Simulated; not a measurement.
# H2Pd2, LDA: a self-consistent calculation at fixed positions

Program: an electronic-structure code (development build), plane waves with its own PAW datasets. The cell is a slab in vacuum. It was generated, and needn't be a real material.

## Input

Lengths are in Å, energies in eV and positions fractional. Keys for the starting density, mixing and convergence are left out.

```yaml
crystal:
  lattice:
    - [2.886339, 0.0, 0.0]
    - [1.380052, 2.411224, 0.0]
    - [0.0, 0.0, 18.073887]
  atoms:
    - { symbol: H, position: [0.140708, 0.046986, 0.032972] }
    - { symbol: H, position: [0.294858, 0.368785, 0.146463] }
    - { symbol: Pd, position: [0.77313, 0.696735, 0.084219] }
    - { symbol: Pd, position: [0.018239, 0.030784, 0.226436] }
kpoints:
  mp_grid: { grid: [7, 7, 1], shift: [0.5, 0.5, 0.0] }
magnetization:
  spin_polarized: false
scf:
  occupations: { method: fermi_dirac }
  lower_state_search: "off"
hamiltonian:
  pseudopotentials: { kind: paw }
  xc: lda
basis:
  ecutwfc: 420
```

## Result

- Free energy: -13719.5682 eV per cell, -3429.8921 eV per atom (its zero depends on the PAW datasets)
- Energy extrapolated to zero smearing: -13719.5427 eV per cell
- Valence electrons: 38
- k-points at the start of the run: 25
- Spin: not polarised

Electrons near each atom are the smooth valence density's integral over a sphere (radii in Å: H 0.66, Pd 1.40). The spheres may overlap, only waves up to 11 Å⁻¹ are summed, and the values aren't ionic charges.

| Atom | Electrons |
|---|---|
| H 1 | 0.61 |
| H 2 | 0.60 |
| Pd 3 | 17.49 |
| Pd 4 | 17.15 |

Long-wave Fourier components of the smooth valence density, as the integral over the cell of the density times exp(-iG·r), in electrons:

| h k l | d, Å | Re | Im |
|---|---|---|---|
| 0 0 1 | 18.074 | 19.5 | -27.5 |
| 0 0 2 | 9.037 | -7.35 | -21.1 |
| 0 0 3 | 6.025 | -7.24 | -2.36 |
| 0 0 4 | 4.519 | 4.42 | -4.47 |
| 0 0 5 | 3.615 | -2.36 | -15.9 |
| 0 0 6 | 3.012 | -18.3 | -8.88 |
| 0 0 7 | 2.582 | -16.8 | 9.95 |
| 1 0 0 | 2.505 | 11.4 | 7.73 |
| 1 0 1 | 2.481 | 6.21 | -2.78 |
| 1 0 -1 | 2.481 | -0.39 | 17.7 |
| 1 1 0 | 2.448 | -0.33 | -4.76 |
| 1 1 1 | 2.426 | -10.2 | -6.25 |
| 1 1 -1 | 2.426 | -3.13 | 1.94 |
| 1 0 2 | 2.414 | -0.77 | 1.39 |

This state isn't known to be the ground state.
